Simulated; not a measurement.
# Ir2B2Ba, PBE: a self-consistent calculation at fixed positions

Program: an electronic-structure code (development build), plane waves with its own PAW datasets. The cell is strained, with displaced atoms. It was generated, and needn't be a real material.

## Input

Lengths are in Å, energies in eV and positions fractional. Keys for the starting density, mixing and convergence are left out.

```yaml
crystal:
  lattice:
    - [-0.006378, 3.924315, -0.007354]
    - [3.902652, -0.006378, 0.007236]
    - [1.937649, 1.969628, -5.669958]
  atoms:
    - { symbol: Ir, position: [0.757748, 0.250614, 0.51168], spin: 1, spin_axis: [-0.31288, 0.90956, 0.27351] }
    - { symbol: Ir, position: [0.259153, 0.735214, 0.509133], spin: 1, spin_axis: [-0.32663, 0.39329, -0.85944] }
    - { symbol: B, position: [0.395403, 0.352918, 0.249904] }
    - { symbol: B, position: [0.62465, 0.624761, 0.765756] }
    - { symbol: Ba, position: [0.001333, 0.988545, 0.000675] }
kpoints:
  mp_grid: { grid: [5, 5, 3], shift: [0.0, 0.5, 0.0] }
magnetization:
  noncollinear: true
  spin_orbit: false
scf:
  occupations: { method: fermi_dirac }
hamiltonian:
  pseudopotentials: { kind: paw }
  xc: pbe
basis:
  ecutwfc: 420
```

## Result

- Free energy: -30131.2050 eV per cell, -6026.2410 eV per atom (its zero depends on the PAW datasets)
- Energy extrapolated to zero smearing: -30131.1532 eV per cell
- Valence electrons: 50
- k-points at the start of the run: 38
- Spin: spinor wavefunctions, with every site's spin moment under 0.01 μB

Electrons near each atom are the smooth valence density's integral over a sphere (radii in Å: Ir 1.40, B 1.15, Ba 1.40). The spheres may overlap, only waves up to 11 Å⁻¹ are summed, and the values aren't ionic charges.

| Atom | Electrons |
|---|---|
| Ir 1 | 15.89 |
| Ir 2 | 15.89 |
| B 3 | 2.42 |
| B 4 | 2.46 |
| Ba 5 | 7.47 |

Long-wave Fourier components of the smooth valence density, as its integral over the cell times exp(-iG·r), in electrons:

| h k l | d, Å | Re | Im |
|---|---|---|---|
| 0 0 1 | 5.670 | -21.5 | 1.86 |
| 1 0 1 | 3.713 | 2.28 | 0.23 |
| 1 0 0 | 3.704 | 2.04 | 0.14 |
| 0 1 0 | 3.694 | 1.33 | 0.14 |
| 0 1 1 | 3.686 | 3.33 | 0.24 |
| 0 0 2 | 2.835 | 19.1 | -2.23 |
| 1 -1 0 | 2.772 | -13.0 | 1.23 |
| 1 1 1 | 2.763 | -12.9 | 1.42 |
| 1 0 2 | 2.728 | 4.43 | -0.33 |
| 0 1 -1 | 2.720 | 5.00 | 0.48 |
| 1 0 -1 | 2.717 | 4.29 | -0.02 |
| 0 1 2 | 2.710 | 2.80 | 0.23 |
| 1 -1 1 | 2.495 | 17.9 | -2.77 |
| 1 -1 -1 | 2.485 | 18.5 | -0.71 |

This state isn't known to be the ground state.
